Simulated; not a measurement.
# Mg11S12, PBE: a self-consistent calculation at fixed positions

Program: an electronic-structure code (development build), plane waves with its own PAW datasets. The cell is a crystal's, with a point defect. It was generated, and needn't be a real material.

## Input

Lengths are in Å, energies in eV and positions fractional. Keys for the starting density, mixing and convergence are left out.

```yaml
crystal:
  lattice:
    - [0.0, 5.22992486, 5.22992486]
    - [5.22992486, 0.0, 5.22992486]
    - [7.84488728, 7.84488728, 0.0]
  atoms:
    - { symbol: Mg, position: [0.0, 0.0, 0.333333333] }
    - { symbol: Mg, position: [0.0, 0.0, 0.666666667] }
    - { symbol: Mg, position: [0.0, 0.5, 0.0] }
    - { symbol: Mg, position: [0.0, 0.5, 0.333333333] }
    - { symbol: Mg, position: [0.0, 0.5, 0.666666667] }
    - { symbol: Mg, position: [0.5, 0.0, 0.0] }
    - { symbol: Mg, position: [0.5, 0.0, 0.333333333] }
    - { symbol: Mg, position: [0.5, 0.0, 0.666666667] }
    - { symbol: Mg, position: [0.5, 0.5, 0.0] }
    - { symbol: Mg, position: [0.5, 0.5, 0.333333333] }
    - { symbol: Mg, position: [0.5, 0.5, 0.666666667] }
    - { symbol: S, position: [0.25, 0.25, 0.166666667] }
    - { symbol: S, position: [0.25, 0.25, 0.5] }
    - { symbol: S, position: [0.249316602, 0.249316602, 0.833788932], spin: 0.1667 }
    - { symbol: S, position: [0.249316602, 0.750683398, 0.166211068], spin: 0.1667 }
    - { symbol: S, position: [0.25, 0.75, 0.5] }
    - { symbol: S, position: [0.249316602, 0.750683398, 0.833788932], spin: 0.1667 }
    - { symbol: S, position: [0.750683398, 0.249316602, 0.166211068], spin: 0.1667 }
    - { symbol: S, position: [0.75, 0.25, 0.5] }
    - { symbol: S, position: [0.750683398, 0.249316602, 0.833788932], spin: 0.1667 }
    - { symbol: S, position: [0.750683398, 0.750683398, 0.166211068], spin: 0.1667 }
    - { symbol: S, position: [0.75, 0.75, 0.5] }
    - { symbol: S, position: [0.75, 0.75, 0.833333333] }
kpoints:
  mp_grid: { grid: [3, 3, 2], shift: [0.0, 0.0, 0.5] }
magnetization:
  spin_polarized: true
scf:
  occupations: { method: fermi_dirac }
hamiltonian:
  pseudopotentials: { kind: paw }
  xc: pbe
basis:
  ecutwfc: 420
total_charge: -1
```

## Result

- Free energy: -32010.2213 eV per cell, -1391.7488 eV per atom (its zero depends on the PAW datasets)
- Energy extrapolated to zero smearing: -32010.1153 eV per cell
- Valence electrons: 183
- k-points at the start of the run: 6
- Spin: collinear, with every site's spin moment under 0.01 μB

Electrons near each atom are the smooth valence density's integral over a sphere (radii in Å: Mg 1.40, S 1.32). The spheres may overlap, only waves up to 11 Å⁻¹ are summed, and the values aren't ionic charges.

| Atom | Electrons |
|---|---|
| Mg 1 | 8.98 |
| Mg 2 | 8.98 |
| Mg 3 | 8.97 |
| Mg 4 | 8.97 |
| Mg 5 | 8.97 |
| Mg 6 | 8.97 |
| Mg 7 | 8.97 |
| Mg 8 | 8.97 |
| Mg 9 | 8.96 |
| Mg 10 | 9.00 |
| Mg 11 | 9.00 |
| S 12 | 5.46 |
| S 13 | 5.47 |
| S 14 | 5.38 |
| S 15 | 5.38 |
| S 16 | 5.47 |
| S 17 | 5.38 |
| S 18 | 5.38 |
| S 19 | 5.47 |
| S 20 | 5.38 |
| S 21 | 5.38 |
| S 22 | 5.47 |
| S 23 | 5.46 |

Long-wave Fourier components of the smooth valence density, as its integral over the cell times exp(-iG·r), in electrons:

| h k l | d, Å | Re | Im |
|---|---|---|---|
| 0 0 1 | 9.059 | -9.22 | 0.00 |
| 1 1 1 | 6.405 | -8.78 | 0.00 |
| 0 1 0 | 6.039 | -8.70 | 0.00 |
| 1 0 0 | 6.039 | -8.70 | 0.00 |
| 0 1 1 | 6.039 | -8.67 | 0.00 |
| 1 0 1 | 6.039 | -8.67 | 0.00 |
| 1 1 0 | 5.230 | -8.35 | 0.00 |
| 1 1 2 | 5.230 | -8.45 | 0.00 |
| 0 0 2 | 4.529 | -8.23 | 0.00 |
| 0 1 -1 | 4.394 | -8.05 | 0.00 |
| 1 0 -1 | 4.394 | -8.05 | 0.00 |
| 0 1 2 | 4.394 | -7.98 | 0.00 |
| 1 0 2 | 4.394 | -7.98 | 0.00 |
| 1 -1 0 | 3.698 | -7.58 | 0.00 |

This state isn't known to be the ground state.
